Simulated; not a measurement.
# SbLa, r2SCAN: a self-consistent calculation at fixed positions

Program: an electronic-structure code (development build), plane waves with its own PAW datasets. The cell is a known structure type with other elements put in, then strained and with its atoms displaced. It was generated, and needn't be a real material.

## Input

Lengths are in Å, energies in eV and positions fractional. Keys for the starting density, mixing and convergence are left out.

```yaml
crystal:
  lattice:
    - [-0.182167, 3.183594, 3.360025]
    - [3.002375, 0.105995, 3.071863]
    - [3.19718, 3.090236, -0.088809]
  atoms:
    - { symbol: Sb, position: [0.531845, 0.505783, 0.543066] }
    - { symbol: La, position: [0.023249, 0.012078, 0.95286] }
kpoints:
  mp_grid: { grid: [5, 5, 5], shift: [0.5, 0.5, 0.5] }
magnetization:
  spin_polarized: false
scf:
  occupations: { method: fermi_dirac }
  lower_state_search: "off"
hamiltonian:
  pseudopotentials: { kind: paw }
  xc: r2scan
basis:
  ecutwfc: 500
```

## Result

- Free energy: -12766.0857 eV per cell, -6383.0429 eV per atom (its zero depends on the PAW datasets)
- Energy extrapolated to zero smearing: -12766.0850 eV per cell
- Valence electrons: 26
- k-points at the start of the run: 63
- Spin: not polarised

Electrons near each atom are the smooth valence density's integral over a sphere (radii in Å: Sb 1.40, La 1.40). The spheres may overlap, only waves up to 11 Å⁻¹ are summed, and the values aren't ionic charges.

| Atom | Electrons |
|---|---|
| Sb 1 | 13.41 |
| La 2 | 8.26 |

Long-wave Fourier components of the smooth valence density, as its integral over the cell times exp(-iG·r), in electrons:

| h k l | d, Å | Re | Im |
|---|---|---|---|
| 1 0 0 | 3.874 | -4.97 | 1.32 |
| 0 0 1 | 3.726 | -4.97 | 4.43 |
| 1 1 1 | 3.603 | -3.80 | 5.42 |
| 0 1 0 | 3.443 | -5.04 | -0.01 |
| 1 1 0 | 3.239 | 13.7 | -3.23 |
| 0 1 1 | 3.175 | 13.2 | -1.92 |
| 1 0 1 | 3.079 | 12.2 | -3.57 |
| 1 0 -1 | 2.412 | 9.46 | -0.57 |
| 2 1 1 | 2.306 | 7.42 | -4.60 |
| 1 1 2 | 2.221 | 6.55 | -3.86 |
| 1 -1 0 | 2.200 | 8.30 | -1.21 |
| 0 1 -1 | 2.164 | 7.94 | 0.80 |
| 1 2 1 | 2.145 | 7.24 | -3.26 |
| 2 1 0 | 2.043 | -3.87 | 1.93 |

This state isn't known to be the ground state.
